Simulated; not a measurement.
# Cu2Au2Li2O2, HSE06: a self-consistent calculation at fixed positions

Program: an electronic-structure code (development build), plane waves with its own PAW datasets. The cell is a known structure type with other elements put in, at an estimated volume. It was generated, and needn't be a real material.

## Input

Lengths are in Å, energies in eV and positions fractional. Keys for the starting density, mixing and convergence are left out.

```yaml
crystal:
  lattice:
    - [3.805962, 0.0, 0.0]
    - [0.0, 3.805962, 0.0]
    - [0.0, 0.0, 8.608949]
  atoms:
    - { symbol: Cu, position: [0.75, 0.25, 0.5] }
    - { symbol: Cu, position: [0.25, 0.75, 0.5] }
    - { symbol: Au, position: [0.25, 0.25, 0.3442] }
    - { symbol: Au, position: [0.75, 0.75, 0.6558] }
    - { symbol: Li, position: [0.25, 0.75, 0.0] }
    - { symbol: Li, position: [0.75, 0.25, 0.0] }
    - { symbol: O, position: [0.25, 0.25, 0.9256] }
    - { symbol: O, position: [0.75, 0.75, 0.0744] }
kpoints:
  mp_grid: { grid: [3, 3, 1], shift: [0, 0, 0] }
magnetization:
  spin_polarized: false
scf:
  occupations: { method: fermi_dirac, width: 0.0284 }
hamiltonian:
  pseudopotentials: { kind: paw }
  xc: hse06
basis:
  ecutwfc: 420
```

## Result

The hybrid ran on the mesh above. Its free energy and density were then corrected to a 5×5×2 mesh, by adding the change that a PBE run showed between the two meshes.

- Free energy: -41090.1837 eV per cell, -5136.2730 eV per atom (its zero depends on the PAW datasets)
- Valence electrons: 94
- k-points at the start of the run: 3
- Spin: not polarised

Electrons near each atom are the smooth valence density's integral over a sphere (radii in Å: Cu 1.40, Au 1.40, Li 1.40, O 0.95). The spheres may overlap, only waves up to 11 Å⁻¹ are summed, and the values aren't ionic charges.

| Atom | Electrons |
|---|---|
| Cu 1 | 19.24 |
| Cu 2 | 19.24 |
| Au 3 | 17.97 |
| Au 4 | 17.97 |
| Li 5 | 3.42 |
| Li 6 | 3.42 |
| O 7 | 5.44 |
| O 8 | 5.44 |

Long-wave Fourier components of the smooth valence density, as its integral over the cell times exp(-iG·r), in electrons:

| h k l | d, Å | Re | Im |
|---|---|---|---|
| 0 0 1 | 8.609 | -40.4 | 0.00 |
| 0 0 2 | 4.304 | 32.9 | 0.00 |
| 0 1 1 | 3.481 | -17.2 | 0.00 |
| 0 1 -1 | 3.481 | 17.2 | 0.00 |
| 1 0 1 | 3.481 | -17.2 | 0.00 |
| 1 0 -1 | 3.481 | 17.2 | 0.00 |
| 0 0 3 | 2.870 | -1.42 | 0.00 |
| 0 1 2 | 2.851 | 27.9 | 0.00 |
| 0 1 -2 | 2.851 | -27.9 | 0.00 |
| 1 0 2 | 2.851 | 27.9 | 0.00 |
| 1 0 -2 | 2.851 | -27.9 | 0.00 |
| 1 1 0 | 2.691 | 1.88 | 0.00 |
| 1 -1 0 | 2.691 | -1.88 | 0.00 |
| 1 1 1 | 2.569 | -19.3 | 0.00 |

This state isn't known to be the ground state.
